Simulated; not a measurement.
# TiTe, PBE: a self-consistent calculation at fixed positions

Program: an electronic-structure code (development build), plane waves with its own PAW datasets. The cell is a known structure type with other elements put in, at an estimated volume. It was generated, and needn't be a real material.

## Input

Lengths are in Å, energies in eV and positions fractional. Keys for the starting density, mixing and convergence are left out.

```yaml
crystal:
  lattice:
    - [0.0, 2.92643658, 2.92643658]
    - [2.92643658, 0.0, 2.92643658]
    - [2.92643658, 2.92643658, 0.0]
  atoms:
    - { symbol: Ti, position: [0.0, 0.0, 0.0], spin: -0.57 }
    - { symbol: Te, position: [0.5, 0.5, 0.5] }
kpoints:
  mp_grid: { grid: [5, 5, 5], shift: [0.0, 0.0, 0.0] }
magnetization:
  spin_polarized: true
scf:
  occupations: { method: fermi_dirac }
hamiltonian:
  pseudopotentials: { kind: paw }
  xc: pbe
basis:
  ecutwfc: 420
```

## Result

- Free energy: -9480.3142 eV per cell, -4740.1571 eV per atom (its zero depends on the PAW datasets)
- Valence electrons: 28
- Spin: collinear
- Total spin moment of the cell: about -1.6 μB

Electrons near each atom are the smooth valence density's integral over a sphere (radii in Å: Ti 1.40, Te 1.40). The spheres may overlap, only waves up to 11 Å⁻¹ are summed, and the values aren't ionic charges. The spin moments are the program's own, from other spheres that don't overlap.

| Atom | Electrons | Spin moment, μB |
|---|---|---|
| Ti 1 | 10.65 | -1.35 |
| Te 2 | 14.23 | 0.04 |

Long-wave Fourier components of the smooth valence density, as its integral over the cell times exp(-iG·r), in electrons:

| h k l | d, Å | Re | Im |
|---|---|---|---|
| 0 0 1 | 3.379 | -2.42 | 0.00 |
| 0 1 0 | 3.379 | -2.42 | 0.00 |
| 1 0 0 | 3.379 | -2.42 | 0.00 |
| 1 1 1 | 3.379 | -2.42 | 0.00 |
| 0 1 1 | 2.926 | 16.3 | 0.00 |
| 1 0 1 | 2.926 | 16.3 | 0.00 |
| 1 1 0 | 2.926 | 16.3 | 0.00 |
| 0 1 -1 | 2.069 | 11.4 | 0.00 |
| 1 0 -1 | 2.069 | 11.4 | 0.00 |
| 1 1 2 | 2.069 | 11.4 | 0.00 |
| 1 2 1 | 2.069 | 11.4 | 0.00 |
| 1 -1 0 | 2.069 | 11.4 | 0.00 |
| 2 1 1 | 2.069 | 11.4 | 0.00 |
| 0 1 2 | 1.765 | -0.85 | 0.00 |

This state isn't known to be the ground state.
